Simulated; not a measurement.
# CsSnFe4S6, a composed functional: a self-consistent calculation at fixed positions

Program: an electronic-structure code (development build), plane waves with its own PAW datasets. The cell is a crystal's, with a point defect. It was generated, and needn't be a real material.

## Input

Lengths are in Å, energies in eV and positions fractional. Keys for the starting density, mixing and convergence are left out.

```yaml
crystal:
  lattice:
    - [4.748858, 5.764325, 0.002538]
    - [4.752571, -5.767376, -0.001362]
    - [-0.000677, -0.001846, -5.46404]
  atoms:
    - { symbol: Cs, position: [0.680466, 0.34516, 0.763824] }
    - { symbol: Sn, position: [0.342115, 0.635391, 0.282685] }
    - { symbol: Fe, position: [0.886532, 0.858241, 0.011721] }
    - { symbol: Fe, position: [0.136743, 0.134902, 0.530866] }
    - { symbol: Fe, position: [0.133672, 0.134321, 0.983799] }
    - { symbol: Fe, position: [0.849505, 0.883752, 0.484835] }
    - { symbol: S, position: [0.104514, 0.877597, 0.781807] }
    - { symbol: S, position: [0.88618, 0.154269, 0.187269] }
    - { symbol: S, position: [0.622412, 0.851128, 0.744656] }
    - { symbol: S, position: [0.390834, 0.132392, 0.311494] }
    - { symbol: S, position: [0.874434, 0.615263, 0.219659] }
    - { symbol: S, position: [0.142927, 0.41205, 0.758538] }
kpoints:
  mp_grid: { grid: [3, 3, 4], shift: [0.5, 0.5, 0.0] }
magnetization:
  spin_polarized: false
scf:
  occupations: { method: fermi_dirac, width: 0.0511 }
  lower_state_search: "off"
hamiltonian:
  pseudopotentials: { kind: paw }
  xc: { exchange: r2scan, correlation: pbe }
basis:
  ecutwfc: 500
```

## Result

- Free energy: -35098.7491 eV per cell, -2924.8958 eV per atom (its zero depends on the PAW datasets)
- Energy extrapolated to zero smearing: -35098.7002 eV per cell
- Valence electrons: 123
- k-points at the start of the run: 19
- Spin: not polarised

Electrons near each atom are the smooth valence density's integral over a sphere (radii in Å: Cs 1.40, Sn 1.40, Fe 1.40, S 1.32). The spheres may overlap, only waves up to 11 Å⁻¹ are summed, and the values aren't ionic charges.

| Atom | Electrons |
|---|---|
| Cs 1 | 6.71 |
| Sn 2 | 11.71 |
| Fe 3 | 16.19 |
| Fe 4 | 15.64 |
| Fe 5 | 15.88 |
| Fe 6 | 15.56 |
| S 7 | 5.63 |
| S 8 | 5.33 |
| S 9 | 5.27 |
| S 10 | 5.20 |
| S 11 | 5.31 |
| S 12 | 5.21 |

Long-wave Fourier components of the smooth valence density, as its integral over the cell times exp(-iG·r), in electrons:

| h k l | d, Å | Re | Im |
|---|---|---|---|
| 0 1 0 | 7.335 | 33.1 | 2.84 |
| 1 0 0 | 7.331 | 37.2 | -4.10 |
| 1 -1 0 | 5.766 | 50.2 | 5.90 |
| 0 0 1 | 5.464 | 0.39 | -2.32 |
| 1 1 0 | 4.751 | 1.95 | 1.27 |
| 0 1 1 | 4.382 | 8.55 | 5.03 |
| 1 0 -1 | 4.382 | 10.1 | -2.52 |
| 0 1 -1 | 4.381 | -9.90 | -4.67 |
| 1 0 1 | 4.380 | 4.76 | 6.36 |
| 1 -1 -1 | 3.967 | -4.94 | -8.90 |
| 1 -1 1 | 3.965 | 6.11 | -2.35 |
| 0 2 0 | 3.668 | -7.37 | -5.74 |
| 2 0 0 | 3.665 | -10.3 | 4.83 |
| 1 1 -1 | 3.586 | -4.00 | 4.18 |

This state isn't known to be the ground state.
